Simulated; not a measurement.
# F8Y4, r2SCAN: a self-consistent calculation at fixed positions

Program: an electronic-structure code (development build), plane waves with its own PAW datasets. The cell is a known structure type with other elements put in, then strained and with its atoms displaced. It was generated, and needn't be a real material.

## Input

Lengths are in Å, energies in eV and positions fractional. Keys for the starting density, mixing and convergence are left out.

```yaml
crystal:
  lattice:
    - [6.515295, 0.003019, 0.014197]
    - [0.003055, 6.586877, -0.014354]
    - [-3.151543, -0.01408, 5.811799]
  atoms:
    - { symbol: F, position: [0.45455, 0.373801, 0.249255] }
    - { symbol: F, position: [0.538357, 0.891546, 0.249812] }
    - { symbol: F, position: [0.550715, 0.568871, 0.76321] }
    - { symbol: F, position: [0.484382, 0.093626, 0.742175] }
    - { symbol: "Y", position: [0.250389, 0.110051, 0.975422] }
    - { symbol: "Y", position: [0.757308, 0.626693, 0.524793] }
    - { symbol: "Y", position: [0.749996, 0.859653, 0.995576] }
    - { symbol: "Y", position: [0.236416, 0.341137, 0.514484] }
    - { symbol: F, position: [0.002346, 0.170943, 0.13088] }
    - { symbol: F, position: [0.012795, 0.672396, 0.301861] }
    - { symbol: F, position: [0.031391, 0.850044, 0.838308] }
    - { symbol: F, position: [0.980457, 0.368746, 0.700315] }
kpoints:
  mp_grid: { grid: [3, 3, 3], shift: [0.0, 0.0, 0.0] }
magnetization:
  spin_polarized: false
scf:
  occupations: { method: tetrahedron }
  lower_state_search: "off"
hamiltonian:
  pseudopotentials: { kind: paw }
  xc: r2scan
basis:
  ecutwfc: 500
```

## Result

- Free energy: -21933.4329 eV per cell, -1827.7861 eV per atom (its zero depends on the PAW datasets)
- Valence electrons: 100
- k-points at the start of the run: 14
- Spin: not polarised

Electrons near each atom are the smooth valence density's integral over a sphere (radii in Å: F 0.96, Y 1.40). The spheres may overlap, only waves up to 11 Å⁻¹ are summed, and the values aren't ionic charges.

| Atom | Electrons |
|---|---|
| F 1 | 6.69 |
| F 2 | 6.71 |
| F 3 | 6.71 |
| F 4 | 6.72 |
| Y 5 | 8.86 |
| Y 6 | 8.77 |
| Y 7 | 8.75 |
| Y 8 | 8.73 |
| F 9 | 6.72 |
| F 10 | 6.70 |
| F 11 | 6.75 |
| F 12 | 6.73 |

Long-wave Fourier components of the smooth valence density, as its integral over the cell times exp(-iG·r), in electrons:

| h k l | d, Å | Re | Im |
|---|---|---|---|
| 0 1 0 | 6.587 | 0.95 | -0.93 |
| 0 0 1 | 5.819 | 4.06 | 4.40 |
| 1 0 0 | 5.734 | 1.72 | 0.07 |
| 1 0 -1 | 5.635 | 3.84 | -1.24 |
| 0 1 -1 | 4.370 | 22.4 | 2.19 |
| 0 1 1 | 4.351 | 26.3 | -0.44 |
| 1 -1 0 | 4.328 | 21.4 | -4.65 |
| 1 1 0 | 4.322 | -24.2 | -1.61 |
| 1 1 -1 | 4.288 | 0.43 | -1.74 |
| 1 -1 -1 | 4.276 | 0.08 | 0.62 |
| 1 0 1 | 3.363 | 0.96 | 0.10 |
| 1 0 -2 | 3.303 | 7.62 | 0.37 |
| 0 2 0 | 3.293 | -4.13 | 2.81 |
| 2 0 -1 | 3.257 | 0.73 | 0.78 |

This state isn't known to be the ground state.
